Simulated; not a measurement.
# V2F4, a composed functional: a self-consistent calculation at fixed positions

Program: an electronic-structure code (development build), plane waves with its own PAW datasets. The cell is a known structure type with other elements put in, at an estimated volume. It was generated, and needn't be a real material.

## Input

Lengths are in Å, energies in eV and positions fractional. Keys for the starting density, mixing and convergence are left out.

```yaml
crystal:
  lattice:
    - [0.0, 3.94848482, 0.0]
    - [3.94848482, 0.0, 0.0]
    - [1.97424191, 1.97424191, -4.98044992]
  atoms:
    - { symbol: V, position: [0.0, 0.0, 0.0], spin: 2.0 }
    - { symbol: V, position: [0.75, 0.25, 0.5], spin: -2.0 }
    - { symbol: F, position: [0.2078, 0.2078, 0.5844] }
    - { symbol: F, position: [0.9578, 0.4578, 0.0844] }
    - { symbol: F, position: [0.5422, 0.0422, 0.9156] }
    - { symbol: F, position: [0.7922, 0.7922, 0.4156] }
kpoints:
  mp_grid: { grid: [3, 3, 2], shift: [0, 0, 0] }
magnetization:
  spin_polarized: true
scf:
  occupations: { method: fermi_dirac, width: 0.0198 }
hamiltonian:
  pseudopotentials: { kind: paw }
  xc:
    exchange: pbe
    correlation: pbe
    exx: { coeff: 0.408, omega: 0.172 }
basis:
  ecutwfc: 420
```

## Result

The hybrid ran on the mesh above. Its free energy and density were then corrected to a 5×5×4 mesh, by adding the change that a PBE run showed between the two meshes.

- Free energy: -9062.1219 eV per cell, -1510.3536 eV per atom (its zero depends on the PAW datasets)
- Valence electrons: 54
- k-points at the start of the run: 8
- Spin: collinear
- Total spin moment of the cell: about 0.0 μB

Electrons near each atom are the smooth valence density's integral over a sphere (radii in Å: V 1.40, F 0.96). The spheres may overlap, only waves up to 11 Å⁻¹ are summed, and the values aren't ionic charges. The spin moments are the program's own, from other spheres that don't overlap.

| Atom | Electrons | Spin moment, μB |
|---|---|---|
| V 1 | 12.48 | 2.26 |
| V 2 | 12.48 | -2.26 |
| F 3 | 6.85 | -0.02 |
| F 4 | 6.85 | 0.02 |
| F 5 | 6.85 | 0.02 |
| F 6 | 6.85 | -0.02 |

Long-wave Fourier components of the smooth valence density, as its integral over the cell times exp(-iG·r), in electrons:

| h k l | d, Å | Re | Im |
|---|---|---|---|
| 0 1 0 | 3.671 | 12.6 | -12.6 |
| 1 0 0 | 3.671 | 12.6 | 12.6 |
| 0 1 1 | 3.671 | 12.6 | 12.6 |
| 1 0 1 | 3.671 | 12.6 | -12.6 |
| 0 1 -1 | 2.541 | 0.27 | 0.27 |
| 1 0 -1 | 2.541 | 0.27 | -0.27 |
| 0 1 2 | 2.541 | 0.27 | -0.27 |
| 1 0 2 | 2.541 | 0.27 | 0.27 |
| 0 0 2 | 2.490 | 24.3 | 0.00 |
| 1 -1 1 | 2.435 | -2.30 | 0.00 |
| 1 -1 -1 | 2.435 | -2.30 | 0.00 |
| 1 1 0 | 2.435 | -2.30 | 0.00 |
| 1 1 2 | 2.435 | -2.30 | 0.00 |
| 0 2 1 | 1.974 | 27.5 | 0.00 |

This state isn't known to be the ground state.
